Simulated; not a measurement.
# O8Ag2I2, r2SCAN: a self-consistent calculation at fixed positions

Program: an electronic-structure code (development build), plane waves with its own PAW datasets. The cell matches entry 1509390 of the Crystallography Open Database, at 0.998 times its volume per atom.

## Input

Lengths are in Å, energies in eV and positions fractional. Keys for the starting density, mixing and convergence are left out.

```yaml
crystal:
  lattice:
    - [0.0, 5.375183, 0.0]
    - [5.375183, 0.0, 0.0]
    - [2.687592, 2.687592, -6.014229]
  atoms:
    - { symbol: O, position: [0.18, 0.25, 0.9] }
    - { symbol: O, position: [0.75, 0.92, 0.4] }
    - { symbol: O, position: [0.42, 0.85, 0.9] }
    - { symbol: O, position: [0.35, 0.68, 0.4] }
    - { symbol: O, position: [0.82, 0.75, 0.1] }
    - { symbol: O, position: [0.25, 0.08, 0.6] }
    - { symbol: O, position: [0.58, 0.15, 0.1] }
    - { symbol: O, position: [0.65, 0.32, 0.6] }
    - { symbol: Ag, position: [0.125, 0.375, 0.25] }
    - { symbol: Ag, position: [0.875, 0.625, 0.75] }
    - { symbol: I, position: [0.375, 0.125, 0.75] }
    - { symbol: I, position: [0.625, 0.875, 0.25] }
kpoints:
  mp_grid: { grid: [4, 4, 3], shift: [0.5, 0.5, 0.0] }
magnetization:
  spin_polarized: false
scf:
  occupations: { method: fermi_dirac, width: 0.0253 }
  lower_state_search: "off"
hamiltonian:
  pseudopotentials: { kind: paw }
  xc: r2scan
basis:
  ecutwfc: 500
```

## Result

- Free energy: -34779.1272 eV per cell, -2898.2606 eV per atom (its zero depends on the PAW datasets)
- Energy extrapolated to zero smearing: -34779.1272 eV per cell
- Valence electrons: 120
- k-points at the start of the run: 24
- Spin: not polarised

Electrons near each atom are the smooth valence density's integral over a sphere (radii in Å: O 0.95, Ag 1.40, I 1.40). The spheres may overlap, only waves up to 11 Å⁻¹ are summed, and the values aren't ionic charges.

| Atom | Electrons |
|---|---|
| O 1 | 6.16 |
| O 2 | 6.16 |
| O 3 | 6.16 |
| O 4 | 6.16 |
| O 5 | 6.16 |
| O 6 | 6.16 |
| O 7 | 6.16 |
| O 8 | 6.16 |
| Ag 9 | 17.68 |
| Ag 10 | 17.68 |
| I 11 | 20.52 |
| I 12 | 20.52 |

Long-wave Fourier components of the smooth valence density, as its integral over the cell times exp(-iG·r), in electrons:

| h k l | d, Å | Re | Im |
|---|---|---|---|
| 0 1 0 | 4.907 | 7.28 | 0.00 |
| 0 1 1 | 4.907 | 7.28 | 0.00 |
| 1 0 0 | 4.907 | -7.28 | 0.00 |
| 1 0 1 | 4.907 | 7.28 | 0.00 |
| 0 1 -1 | 3.214 | -3.51 | 0.00 |
| 1 0 -1 | 3.214 | -3.51 | 0.00 |
| 0 1 2 | 3.214 | -3.51 | 0.00 |
| 1 0 2 | 3.214 | 3.51 | 0.00 |
| 1 1 0 | 3.213 | -52.1 | 0.00 |
| 1 1 2 | 3.213 | 52.1 | 0.00 |
| 1 -1 1 | 3.213 | 52.1 | 0.00 |
| 1 -1 -1 | 3.213 | -52.1 | 0.00 |
| 0 0 2 | 3.007 | -33.8 | 0.00 |
| 0 2 1 | 2.688 | 28.8 | 0.00 |

This state isn't known to be the ground state.
